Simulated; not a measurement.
# W2Rb3KCl12, a composed functional: a self-consistent calculation at fixed positions

Program: an electronic-structure code (development build), plane waves with its own PAW datasets. The cell is a crystal's, with a point defect. It was generated, and needn't be a real material.

## Input

Lengths are in Å, energies in eV and positions fractional. Keys for the starting density, mixing and convergence are left out.

```yaml
crystal:
  lattice:
    - [-5.031537, -0.151201, 5.042255]
    - [4.993877, 0.150175, 5.004595]
    - [0.301376, 10.318547, -0.001025]
  atoms:
    - { symbol: W, position: [0.003176, 0.981656, 0.998253] }
    - { symbol: W, position: [0.505981, 0.503805, 0.500539] }
    - { symbol: Rb, position: [0.99871, 0.499363, 0.241819] }
    - { symbol: K, position: [0.509936, 0.004272, 0.722989] }
    - { symbol: Rb, position: [0.98632, 0.472741, 0.744826] }
    - { symbol: Rb, position: [0.509889, 0.011135, 0.246653] }
    - { symbol: Cl, position: [0.232589, 0.75974, 0.004697] }
    - { symbol: Cl, position: [0.729129, 0.260661, 0.502849] }
    - { symbol: Cl, position: [0.984653, 0.014614, 0.766051] }
    - { symbol: Cl, position: [0.508321, 0.510402, 0.253702] }
    - { symbol: Cl, position: [0.244623, 0.745708, 0.499035] }
    - { symbol: Cl, position: [0.747452, 0.228239, 0.003026] }
    - { symbol: Cl, position: [0.991455, 0.002745, 0.237397] }
    - { symbol: Cl, position: [0.491086, 0.505491, 0.737828] }
    - { symbol: Cl, position: [0.273757, 0.263607, 0.510131] }
    - { symbol: Cl, position: [0.761394, 0.769339, 0.993226] }
    - { symbol: Cl, position: [0.232034, 0.250339, 0.980632] }
    - { symbol: Cl, position: [0.731197, 0.734827, 0.501061] }
kpoints:
  mp_grid: { grid: [3, 3, 2], shift: [0.5, 0.5, 0.5] }
magnetization:
  spin_polarized: false
scf:
  occupations: { method: fermi_dirac, width: 0.0998 }
  lower_state_search: "off"
hamiltonian:
  pseudopotentials: { kind: paw }
  xc: { exchange: { b88: 0.55, rpbe: 0.45 }, correlation: lyp }
basis:
  ecutwfc: 420
```

## Result

- Free energy: -45209.8140 eV per cell, -2511.6563 eV per atom (its zero depends on the PAW datasets)
- Energy extrapolated to zero smearing: -45209.4928 eV per cell
- Valence electrons: 148
- k-points at the start of the run: 9
- Spin: not polarised

Electrons near each atom are the smooth valence density's integral over a sphere (radii in Å: W 1.40, Rb 1.40, K 1.40, Cl 1.28). The spheres may overlap, only waves up to 11 Å⁻¹ are summed, and the values aren't ionic charges.

| Atom | Electrons |
|---|---|
| W 1 | 12.36 |
| W 2 | 12.32 |
| Rb 3 | 7.43 |
| K 4 | 7.78 |
| Rb 5 | 7.44 |
| Rb 6 | 7.43 |
| Cl 7 | 6.30 |
| Cl 8 | 6.29 |
| Cl 9 | 6.26 |
| Cl 10 | 6.21 |
| Cl 11 | 6.21 |
| Cl 12 | 6.23 |
| Cl 13 | 6.23 |
| Cl 14 | 6.23 |
| Cl 15 | 6.27 |
| Cl 16 | 6.30 |
| Cl 17 | 6.22 |
| Cl 18 | 6.30 |

Long-wave Fourier components of the smooth valence density, as its integral over the cell times exp(-iG·r), in electrons:

| h k l | d, Å | Re | Im |
|---|---|---|---|
| 0 0 1 | 10.305 | -0.58 | 1.48 |
| 1 0 0 | 7.119 | -0.83 | 2.78 |
| 0 1 0 | 7.065 | 0.49 | -0.53 |
| 1 0 -1 | 5.976 | 29.1 | -0.24 |
| 0 1 1 | 5.944 | 29.2 | 1.21 |
| 1 0 1 | 5.745 | 29.6 | -0.59 |
| 0 1 -1 | 5.717 | 23.8 | 0.47 |
| 0 0 2 | 5.152 | 17.6 | -3.55 |
| 1 1 0 | 5.023 | 17.7 | 2.17 |
| 1 -1 0 | 5.006 | 17.0 | 0.39 |
| 1 -1 -1 | 4.612 | 3.09 | -0.33 |
| 1 1 1 | 4.516 | 2.14 | 0.76 |
| 1 1 -1 | 4.515 | -0.06 | 3.84 |
| 1 -1 1 | 4.402 | -0.67 | 1.64 |

This state isn't known to be the ground state.
